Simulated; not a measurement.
# Ba2Mg2F8, RPBE: a self-consistent calculation at fixed positions

Program: an electronic-structure code (development build), plane waves with its own PAW datasets. The cell is strained, with displaced atoms. It was generated, and needn't be a real material.

## Input

Lengths are in Å, energies in eV and positions fractional. Keys for the starting density, mixing and convergence are left out.

```yaml
crystal:
  lattice:
    - [4.175436, -0.05277, -0.016899]
    - [2.180451, -7.642864, 0.005428]
    - [0.023849, 0.011145, -6.016225]
  atoms:
    - { symbol: Ba, position: [0.844829, 0.302528, 0.46149] }
    - { symbol: Ba, position: [0.150753, 0.701118, 0.963295] }
    - { symbol: Mg, position: [0.429588, 0.172839, 0.995332] }
    - { symbol: Mg, position: [0.575396, 0.83389, 0.50584] }
    - { symbol: F, position: [0.3068, 0.392778, 0.193301] }
    - { symbol: F, position: [0.68582, 0.611069, 0.69319] }
    - { symbol: F, position: [0.338708, 0.331579, 0.737914] }
    - { symbol: F, position: [0.658694, 0.670589, 0.236417] }
    - { symbol: F, position: [0.473306, 0.050312, 0.305955] }
    - { symbol: F, position: [0.515811, 0.946679, 0.810113] }
    - { symbol: F, position: [0.920866, 0.160493, 0.006523] }
    - { symbol: F, position: [0.076644, 0.841593, 0.501238] }
kpoints:
  mp_grid: { grid: [5, 3, 3], shift: [0.5, 0.5, 0.5] }
magnetization:
  spin_polarized: false
scf:
  occupations: { method: fermi_dirac, width: 0.0149 }
  lower_state_search: "off"
hamiltonian:
  pseudopotentials: { kind: paw }
  xc: rpbe
basis:
  ecutwfc: 420
```

## Result

- Free energy: -22277.0163 eV per cell, -1856.4180 eV per atom (its zero depends on the PAW datasets)
- Energy extrapolated to zero smearing: -22277.0163 eV per cell
- Valence electrons: 96
- k-points at the start of the run: 23
- Spin: not polarised

Electrons near each atom are the smooth valence density's integral over a sphere (radii in Å: Ba 1.40, Mg 1.40, F 0.96). The spheres may overlap, only waves up to 11 Å⁻¹ are summed, and the values aren't ionic charges.

| Atom | Electrons |
|---|---|
| Ba 1 | 7.32 |
| Ba 2 | 7.33 |
| Mg 3 | 9.51 |
| Mg 4 | 9.50 |
| F 5 | 6.74 |
| F 6 | 6.74 |
| F 7 | 6.74 |
| F 8 | 6.73 |
| F 9 | 6.74 |
| F 10 | 6.75 |
| F 11 | 6.74 |
| F 12 | 6.73 |

Long-wave Fourier components of the smooth valence density, as its integral over the cell times exp(-iG·r), in electrons:

| h k l | d, Å | Re | Im |
|---|---|---|---|
| 0 1 0 | 7.615 | 6.87 | 0.14 |
| 0 0 1 | 6.016 | 0.24 | 0.19 |
| 0 1 -1 | 4.729 | 3.12 | -14.7 |
| 0 1 1 | 4.712 | -3.47 | -14.5 |
| 1 1 0 | 4.052 | -17.7 | -0.09 |
| 1 0 0 | 4.001 | -20.8 | -0.19 |
| 0 2 0 | 3.807 | -15.6 | 0.81 |
| 1 1 1 | 3.371 | 0.74 | 11.1 |
| 1 1 -1 | 3.350 | -0.49 | 11.7 |
| 1 0 1 | 3.345 | -0.25 | -10.8 |
| 1 0 -1 | 3.318 | -0.05 | -9.19 |
| 1 2 0 | 3.264 | 5.85 | -0.63 |
| 0 2 -1 | 3.223 | 4.29 | -21.2 |
| 0 2 1 | 3.212 | -5.59 | -22.1 |

This state isn't known to be the ground state.
